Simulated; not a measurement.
# CoN2H6, r2SCAN: a self-consistent calculation at fixed positions

Program: an electronic-structure code (development build), plane waves with its own PAW datasets. The system is an isolated atom, molecule or cluster in a periodic box.

## Input

Lengths are in Å, energies in eV and positions fractional. Keys for the starting density, mixing and convergence are left out.

```yaml
crystal:
  lattice:
    - [13.235466, 0.0, 0.0]
    - [0.0, 13.235466, 0.0]
    - [0.0, 0.0, 13.235466]
  atoms:
    - { symbol: Co, position: [0.5, 0.5, 0.5] }
    - { symbol: "N", position: [0.625065754, 0.5, 0.586761931] }
    - { symbol: H, position: [0.606878972, 0.5, 0.661650901] }
    - { symbol: H, position: [0.668352267, 0.437733994, 0.573038258] }
    - { symbol: H, position: [0.668352267, 0.562266006, 0.573038258] }
    - { symbol: "N", position: [0.374934246, 0.5, 0.586761931] }
    - { symbol: H, position: [0.393121028, 0.5, 0.661650901] }
    - { symbol: H, position: [0.331647733, 0.562266006, 0.573038258] }
    - { symbol: H, position: [0.331647733, 0.437733994, 0.573038258] }
kpoints:
  mp_grid: { grid: [1, 1, 1], shift: [0.0, 0.0, 0.0] }
magnetization:
  spin_polarized: false
scf:
  occupations: { method: gaussian, width: 0.0882 }
  lower_state_search: "off"
hamiltonian:
  pseudopotentials: { kind: paw }
  xc: r2scan
total_charge: -1
basis:
  ecutwfc: 500
```

## Result

- Free energy: -5995.0959 eV per cell, -666.1218 eV per atom (its zero depends on the PAW datasets)
- Energy extrapolated to zero smearing: -5995.0469 eV per cell
- Valence electrons: 34
- k-points at the start of the run: 1
- Spin: not polarised

Electrons near each atom are the smooth valence density's integral over a sphere (radii in Å: Co 1.39, N 1.02, H 0.66). The spheres may overlap, only waves up to 11 Å⁻¹ are summed, and the values aren't ionic charges.

| Atom | Electrons |
|---|---|
| Co 1 | 16.44 |
| N 2 | 5.50 |
| H 3 | 0.95 |
| H 4 | 0.95 |
| H 5 | 0.95 |
| N 6 | 5.50 |
| H 7 | 0.95 |
| H 8 | 0.95 |
| H 9 | 0.95 |

Long-wave Fourier components of the smooth valence density, as its integral over the cell times exp(-iG·r), in electrons:

| h k l | d, Å | Re | Im |
|---|---|---|---|
| 0 0 1 | 13.236 | -29.8 | 8.41 |
| 0 1 0 | 13.236 | -32.3 | 0.00 |
| 1 0 0 | 13.236 | -27.3 | 0.00 |
| 0 1 1 | 9.359 | 28.8 | -7.99 |
| 0 1 -1 | 9.359 | 28.8 | 7.99 |
| 1 0 1 | 9.359 | 24.8 | -5.42 |
| 1 0 -1 | 9.359 | 24.8 | 5.42 |
| 1 1 0 | 9.359 | 26.5 | 0.00 |
| 1 -1 0 | 9.359 | 26.5 | 0.00 |
| 1 1 1 | 7.641 | -24.2 | 5.25 |
| 1 1 -1 | 7.641 | -24.2 | -5.25 |
| 1 -1 1 | 7.641 | -24.2 | 5.25 |
| 1 -1 -1 | 7.641 | -24.2 | -5.25 |
| 0 0 2 | 6.618 | 21.6 | -12.3 |

This state isn't known to be the ground state.
